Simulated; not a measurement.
# Y2V4, PBEsol +U: a self-consistent calculation at fixed positions

Program: an electronic-structure code (development build), plane waves with its own PAW datasets. The cell is a known structure type with other elements put in, then strained and with its atoms displaced. It was generated, and needn't be a real material.

## Input

Lengths are in Å, energies in eV and positions fractional. Keys for the starting density, mixing and convergence are left out.

```yaml
crystal:
  lattice:
    - [0.07728, 3.858379, 3.745517]
    - [3.933474, 0.037039, 3.785758]
    - [3.866386, 3.831532, 0.104127]
  atoms:
    - { symbol: "Y", position: [0.985195, 0.00084, 0.010372] }
    - { symbol: "Y", position: [0.263747, 0.275165, 0.201781] }
    - { symbol: V, position: [0.61208, 0.595679, 0.634917] }
    - { symbol: V, position: [0.129255, 0.630036, 0.618153] }
    - { symbol: V, position: [0.646841, 0.605248, 0.106018] }
    - { symbol: V, position: [0.631413, 0.126013, 0.655008] }
kpoints:
  mp_grid: { grid: [4, 4, 4], shift: [0.5, 0.0, 0.5] }
magnetization:
  spin_polarized: false
scf:
  occupations: { method: fermi_dirac }
  lower_state_search: "off"
hamiltonian:
  pseudopotentials: { kind: paw }
  xc: pbesol
  hubbard:
    projectors: all-electron-ortho-atomic
    sites: [{ species: V, l: d, u_eff: 2.46 }]
basis:
  ecutwfc: 420
```

## Result

- Free energy: -19117.1648 eV per cell, -3186.1941 eV per atom (its zero depends on the PAW datasets)
- Energy extrapolated to zero smearing: -19116.9694 eV per cell
- Valence electrons: 74
- k-points at the start of the run: 32
- Spin: not polarised

Electrons near each atom are the smooth valence density's integral over a sphere (radii in Å: Y 1.40, V 1.40). The spheres may overlap, only waves up to 11 Å⁻¹ are summed, and the values aren't ionic charges.

| Atom | Electrons |
|---|---|
| Y 1 | 9.09 |
| Y 2 | 9.16 |
| V 3 | 12.31 |
| V 4 | 12.26 |
| V 5 | 12.28 |
| V 6 | 12.29 |

Eigenvalues of the Hubbard occupation matrices (for one spin):

- V 3 3d: 0.33 0.35 0.38 0.44 0.49
- V 4 3d: 0.28 0.35 0.38 0.47 0.51
- V 5 3d: 0.32 0.34 0.37 0.47 0.49
- V 6 3d: 0.32 0.36 0.40 0.44 0.47

Long-wave Fourier components of the smooth valence density, as its integral over the cell times exp(-iG·r), in electrons:

| h k l | d, Å | Re | Im |
|---|---|---|---|
| 1 1 1 | 4.471 | -10.2 | -4.32 |
| 0 1 0 | 4.413 | -10.3 | 4.92 |
| 1 0 0 | 4.351 | -7.24 | 8.30 |
| 0 0 1 | 4.309 | -2.41 | 9.33 |
| 0 1 1 | 3.859 | 0.89 | -1.87 |
| 1 0 1 | 3.826 | -1.88 | -1.02 |
| 1 1 0 | 3.711 | 3.61 | 2.49 |
| 1 2 1 | 2.727 | 10.0 | -0.07 |
| 1 1 2 | 2.720 | 8.66 | -4.35 |
| 1 -1 0 | 2.714 | 9.03 | -1.79 |
| 2 1 1 | 2.687 | 9.25 | -3.76 |
| 0 1 -1 | 2.642 | 8.47 | -1.76 |
| 1 0 -1 | 2.626 | 8.72 | 3.62 |
| 1 2 2 | 2.347 | 14.2 | -11.2 |

This state isn't known to be the ground state.
